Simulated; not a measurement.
# Sb2Rb2Mn2, PBE: a self-consistent calculation at fixed positions

Program: an electronic-structure code (development build), plane waves with its own PAW datasets. The cell matches entry 1538916 of the Crystallography Open Database, at 0.993 times its volume per atom.

## Input

Lengths are in Å, energies in eV and positions fractional. Keys for the starting density, mixing and convergence are left out.

```yaml
crystal:
  lattice:
    - [4.721868, 0.0, 0.0]
    - [0.0, 4.721868, 0.0]
    - [0.0, 0.0, 8.44467]
  atoms:
    - { symbol: Sb, position: [0.0, 0.5, 0.178] }
    - { symbol: Sb, position: [0.5, 0.0, 0.822] }
    - { symbol: Rb, position: [0.0, 0.5, 0.646] }
    - { symbol: Rb, position: [0.5, 0.0, 0.354] }
    - { symbol: Mn, position: [0.0, 0.0, 0.0] }
    - { symbol: Mn, position: [0.5, 0.5, 0.0] }
kpoints:
  mp_grid: { grid: [4, 4, 2], shift: [0.5, 0.5, 0.5] }
magnetization:
  spin_polarized: false
scf:
  occupations: { method: fermi_dirac }
  lower_state_search: "off"
hamiltonian:
  pseudopotentials: { kind: paw }
  xc: pbe
basis:
  ecutwfc: 420
```

## Result

- Free energy: -27299.3034 eV per cell, -4549.8839 eV per atom (its zero depends on the PAW datasets)
- Energy extrapolated to zero smearing: -27299.0990 eV per cell
- Valence electrons: 78
- k-points at the start of the run: 3
- Spin: not polarised

Electrons near each atom are the smooth valence density's integral over a sphere (radii in Å: Sb 1.40, Rb 1.40, Mn 1.40). The spheres may overlap, only waves up to 11 Å⁻¹ are summed, and the values aren't ionic charges.

| Atom | Electrons |
|---|---|
| Sb 1 | 13.14 |
| Sb 2 | 13.14 |
| Rb 3 | 7.48 |
| Rb 4 | 7.48 |
| Mn 5 | 14.09 |
| Mn 6 | 14.09 |

Long-wave Fourier components of the smooth valence density, as its integral over the cell times exp(-iG·r), in electrons:

| h k l | d, Å | Re | Im |
|---|---|---|---|
| 0 0 1 | 8.445 | 31.1 | 0.00 |
| 0 0 2 | 4.222 | 7.34 | 0.00 |
| 0 1 1 | 4.121 | 0.00 | 10.9 |
| 0 1 -1 | 4.121 | 0.00 | -10.9 |
| 1 0 1 | 4.121 | 0.00 | -10.9 |
| 1 0 -1 | 4.121 | 0.00 | 10.9 |
| 1 1 0 | 3.339 | -6.79 | 0.00 |
| 1 -1 0 | 3.339 | -6.79 | 0.00 |
| 0 1 2 | 3.147 | 0.00 | 22.9 |
| 0 1 -2 | 3.147 | 0.00 | -22.9 |
| 1 0 2 | 3.147 | 0.00 | -22.9 |
| 1 0 -2 | 3.147 | 0.00 | 22.9 |
| 1 1 1 | 3.105 | 18.6 | 0.00 |
| 1 1 -1 | 3.105 | 18.6 | 0.00 |

This state isn't known to be the ground state.
